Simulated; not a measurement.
# CdMg, r2SCAN: a self-consistent calculation at fixed positions

Program: an electronic-structure code (development build), plane waves with its own PAW datasets. The cell is a known structure type with other elements put in, at an estimated volume. It was generated, and needn't be a real material.

## Input

Lengths are in Å, energies in eV and positions fractional. Keys for the starting density, mixing and convergence are left out.

```yaml
crystal:
  lattice:
    - [0.0, 2.818945, 2.818945]
    - [2.818945, 0.0, 2.818945]
    - [2.818945, 2.818945, 0.0]
  atoms:
    - { symbol: Cd, position: [0.0, 0.0, 0.0] }
    - { symbol: Mg, position: [0.25, 0.25, 0.25] }
kpoints:
  mp_grid: { grid: [6, 6, 6], shift: [0.0, 0.0, 0.0] }
magnetization:
  spin_polarized: false
scf:
  occupations: { method: fermi_dirac }
  lower_state_search: "off"
hamiltonian:
  pseudopotentials: { kind: paw }
  xc: r2scan
basis:
  ecutwfc: 500
```

## Result

- Free energy: -10192.3896 eV per cell, -5096.1948 eV per atom (its zero depends on the PAW datasets)
- Energy extrapolated to zero smearing: -10192.3642 eV per cell
- Valence electrons: 30
- k-points at the start of the run: 16
- Spin: not polarised

Electrons near each atom are the smooth valence density's integral over a sphere (radii in Å: Cd 1.40, Mg 1.40). The spheres may overlap, only waves up to 11 Å⁻¹ are summed, and the values aren't ionic charges.

| Atom | Electrons |
|---|---|
| Cd 1 | 19.03 |
| Mg 2 | 9.33 |

Long-wave Fourier components of the smooth valence density, as the integral over the cell of the density times exp(-iG·r), in electrons:

| h k l | d, Å | Re | Im |
|---|---|---|---|
| 0 0 1 | 3.255 | 14.1 | -7.29 |
| 0 1 0 | 3.255 | 14.1 | -7.29 |
| 1 0 0 | 3.255 | 14.1 | -7.29 |
| 1 1 1 | 3.255 | 14.1 | 7.29 |
| 0 1 1 | 2.819 | 5.97 | 0.00 |
| 1 0 1 | 2.819 | 5.97 | 0.00 |
| 1 1 0 | 2.819 | 5.97 | 0.00 |
| 1 2 1 | 1.993 | 14.9 | 0.00 |
| 2 1 1 | 1.993 | 14.9 | 0.00 |
| 0 1 -1 | 1.993 | 14.9 | 0.00 |
| 1 0 -1 | 1.993 | 14.9 | 0.00 |
| 1 1 2 | 1.993 | 14.9 | 0.00 |
| 1 -1 0 | 1.993 | 14.9 | 0.00 |
| 0 1 2 | 1.700 | 7.28 | 5.12 |

This state isn't known to be the ground state.
